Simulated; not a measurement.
# FeLiGe, LDA: a self-consistent calculation at fixed positions

Program: an electronic-structure code (development build), plane waves with its own PAW datasets. The cell is a known structure type with other elements put in, then strained and with its atoms displaced. It was generated, and needn't be a real material.

## Input

Lengths are in Å, energies in eV and positions fractional. Keys for the starting density, mixing and convergence are left out.

```yaml
crystal:
  lattice:
    - [-0.000161, 3.012315, 2.967897]
    - [2.972862, 0.002303, 2.965433]
    - [2.974038, 3.011028, 0.001126]
  atoms:
    - { symbol: Fe, position: [0.023591, 0.979035, 0.017434] }
    - { symbol: Li, position: [0.551996, 0.437711, 0.534495] }
    - { symbol: Ge, position: [0.286635, 0.273835, 0.202016] }
kpoints:
  mp_grid: { grid: [5, 5, 5], shift: [0.5, 0.0, 0.5] }
magnetization:
  spin_polarized: true
scf:
  occupations: { method: fermi_dirac, width: 0.0608 }
hamiltonian:
  pseudopotentials: { kind: paw }
  xc: lda
basis:
  ecutwfc: 420
```

## Result

- Free energy: -8836.1685 eV per cell, -2945.3895 eV per atom (its zero depends on the PAW datasets)
- Energy extrapolated to zero smearing: -8836.1375 eV per cell
- Valence electrons: 33
- k-points at the start of the run: 63
- Spin: collinear
- Total spin moment of the cell: about 2.4 μB

Electrons near each atom are the smooth valence density's integral over a sphere (radii in Å: Fe 1.40, Li 1.40, Ge 1.40). The spheres may overlap, only waves up to 11 Å⁻¹ are summed, and the values aren't ionic charges. The spin moments are the program's own, from other spheres that don't overlap.

| Atom | Electrons | Spin moment, μB |
|---|---|---|
| Fe 1 | 15.33 | 2.44 |
| Li 2 | 2.92 | -0.01 |
| Ge 3 | 13.10 | -0.07 |

Long-wave Fourier components of the smooth valence density, as its integral over the cell times exp(-iG·r), in electrons:

| h k l | d, Å | Re | Im |
|---|---|---|---|
| 1 0 0 | 3.446 | 7.82 | -11.3 |
| 1 1 1 | 3.446 | 11.0 | 9.14 |
| 0 0 1 | 3.444 | 13.3 | -10.8 |
| 0 1 0 | 3.442 | 8.69 | -9.44 |
| 1 0 1 | 3.010 | 2.91 | -4.59 |
| 0 1 1 | 2.974 | 3.59 | -0.90 |
| 1 1 0 | 2.966 | 4.19 | 3.53 |
| 1 1 2 | 2.116 | 17.5 | -0.93 |
| 1 -1 0 | 2.115 | 17.2 | -4.06 |
| 2 1 1 | 2.114 | 17.1 | -5.40 |
| 0 1 -1 | 2.112 | 16.7 | -0.33 |
| 1 0 -1 | 2.100 | 16.8 | -4.35 |
| 1 2 1 | 2.099 | 17.6 | -1.29 |
| 2 1 2 | 1.812 | 5.96 | -8.62 |

This state isn't known to be the ground state.
